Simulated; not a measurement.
# Fe4Zr6Ga6, PBE: a self-consistent calculation at fixed positions

Program: an electronic-structure code (development build), plane waves with its own PAW datasets. The cell is a known structure type with other elements put in, at an estimated volume. It was generated, and needn't be a real material.

## Input

Lengths are in Å, energies in eV and positions fractional. Keys for the starting density, mixing and convergence are left out.

```yaml
crystal:
  lattice:
    - [7.728945, 0.0, 0.0]
    - [-3.864472, 6.693466, 0.0]
    - [0.0, 0.0, 5.375474]
  atoms:
    - { symbol: Fe, position: [0.3333, 0.6667, 0.0] }
    - { symbol: Fe, position: [0.6666, 0.3333, 0.5] }
    - { symbol: Fe, position: [0.6667, 0.3333, 0.0] }
    - { symbol: Fe, position: [0.3334, 0.6667, 0.5] }
    - { symbol: Zr, position: [0.239, 0.0, 0.25] }
    - { symbol: Zr, position: [0.239, 0.239, 0.75] }
    - { symbol: Zr, position: [0.0, 0.239, 0.25] }
    - { symbol: Zr, position: [0.761, 0.0, 0.75] }
    - { symbol: Zr, position: [0.761, 0.761, 0.25] }
    - { symbol: Zr, position: [0.0, 0.761, 0.75] }
    - { symbol: Ga, position: [0.61, 0.0, 0.25] }
    - { symbol: Ga, position: [0.61, 0.61, 0.75] }
    - { symbol: Ga, position: [0.0, 0.61, 0.25] }
    - { symbol: Ga, position: [0.39, 0.0, 0.75] }
    - { symbol: Ga, position: [0.39, 0.39, 0.25] }
    - { symbol: Ga, position: [0.0, 0.39, 0.75] }
kpoints:
  mp_grid: { grid: [3, 3, 4], shift: [0.0, 0.0, 0.5] }
magnetization:
  spin_polarized: false
scf:
  occupations: { method: fermi_dirac }
  lower_state_search: "off"
hamiltonian:
  pseudopotentials: { kind: paw }
  xc: pbe
basis:
  ecutwfc: 420
```

## Result

- Free energy: -65726.2749 eV per cell, -4107.8922 eV per atom (its zero depends on the PAW datasets)
- Energy extrapolated to zero smearing: -65725.9118 eV per cell
- Valence electrons: 214
- k-points at the start of the run: 12
- Spin: not polarised

Electrons near each atom are the smooth valence density's integral over a sphere (radii in Å: Fe 1.40, Zr 1.40, Ga 1.40). The spheres may overlap, only waves up to 11 Å⁻¹ are summed, and the values aren't ionic charges.

| Atom | Electrons |
|---|---|
| Fe 1 | 15.44 |
| Fe 2 | 15.44 |
| Fe 3 | 15.44 |
| Fe 4 | 15.44 |
| Zr 5 | 10.08 |
| Zr 6 | 10.08 |
| Zr 7 | 10.08 |
| Zr 8 | 10.08 |
| Zr 9 | 10.08 |
| Zr 10 | 10.08 |
| Ga 11 | 12.32 |
| Ga 12 | 12.32 |
| Ga 13 | 12.32 |
| Ga 14 | 12.32 |
| Ga 15 | 12.32 |
| Ga 16 | 12.32 |

Long-wave Fourier components of the smooth valence density, as its integral over the cell times exp(-iG·r), in electrons:

| h k l | d, Å | Re | Im |
|---|---|---|---|
| 0 1 0 | 6.694 | -19.3 | 0.00 |
| 1 0 0 | 6.694 | -19.4 | 0.00 |
| 1 -1 0 | 6.694 | -19.4 | 0.00 |
| 1 1 0 | 3.865 | 11.0 | 0.00 |
| 1 -2 0 | 3.865 | 11.0 | 0.00 |
| 2 -1 0 | 3.865 | 11.0 | 0.00 |
| 0 2 0 | 3.347 | -11.1 | 0.00 |
| 2 0 0 | 3.347 | -11.1 | 0.00 |
| 2 -2 0 | 3.347 | -11.1 | 0.00 |
| 1 1 1 | 3.138 | 19.2 | 0.00 |
| 1 1 -1 | 3.138 | -19.2 | 0.00 |
| 1 -2 1 | 3.138 | 19.2 | 0.00 |
| 1 -2 -1 | 3.138 | -19.2 | 0.00 |
| 2 -1 1 | 3.138 | -19.2 | 0.00 |

This state isn't known to be the ground state.
